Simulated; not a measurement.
# Si2Zr, PBE: a self-consistent calculation at fixed positions

Program: an electronic-structure code (development build), plane waves with its own PAW datasets. The cell is a known structure type with other elements put in, then strained and with its atoms displaced. It was generated, and needn't be a real material.

## Input

Lengths are in Å, energies in eV and positions fractional. Keys for the starting density, mixing and convergence are left out.

```yaml
crystal:
  lattice:
    - [3.502364, -0.055573, 0.020788]
    - [-1.79931, 3.038934, -0.01269]
    - [0.026493, -0.00338, 4.347744]
  atoms:
    - { symbol: Si, position: [0.394354, 0.766246, 0.513173] }
    - { symbol: Si, position: [0.687794, 0.441309, 0.531593] }
    - { symbol: Zr, position: [0.001745, 0.972248, 0.017505] }
kpoints:
  mp_grid: { grid: [6, 6, 4], shift: [0.5, 0.5, 0.5] }
magnetization:
  spin_polarized: false
scf:
  occupations: { method: fermi_dirac }
  lower_state_search: "off"
hamiltonian:
  pseudopotentials: { kind: paw }
  xc: pbe
basis:
  ecutwfc: 420
```

## Result

- Free energy: -5453.4351 eV per cell, -1817.8117 eV per atom (its zero depends on the PAW datasets)
- Energy extrapolated to zero smearing: -5453.4105 eV per cell
- Valence electrons: 20
- k-points at the start of the run: 72
- Spin: not polarised

Electrons near each atom are the smooth valence density's integral over a sphere (radii in Å: Si 1.40, Zr 1.40). The spheres may overlap, only waves up to 11 Å⁻¹ are summed, and the values aren't ionic charges.

| Atom | Electrons |
|---|---|
| Si 1 | 4.58 |
| Si 2 | 4.62 |
| Zr 3 | 10.15 |

Long-wave Fourier components of the smooth valence density, as its integral over the cell times exp(-iG·r), in electrons:

| h k l | d, Å | Re | Im |
|---|---|---|---|
| 0 0 1 | 4.348 | 3.80 | -0.28 |
| 1 -1 0 | 3.069 | 5.20 | -1.52 |
| 0 1 0 | 3.010 | 4.88 | 1.87 |
| 1 0 0 | 2.985 | 4.53 | 0.34 |
| 1 -1 1 | 2.521 | 4.97 | -1.24 |
| 1 -1 -1 | 2.494 | 4.88 | -0.18 |
| 0 1 -1 | 2.476 | 4.86 | 1.00 |
| 0 1 1 | 2.473 | 4.99 | -0.18 |
| 1 0 1 | 2.472 | 5.12 | -0.81 |
| 1 0 -1 | 2.450 | 5.19 | 0.34 |
| 0 0 2 | 2.174 | 4.04 | -0.94 |
| 1 -1 2 | 1.783 | 2.34 | -0.91 |
| 1 -2 0 | 1.765 | 2.05 | -1.14 |
| 1 0 2 | 1.765 | 2.33 | -0.60 |

This state isn't known to be the ground state.
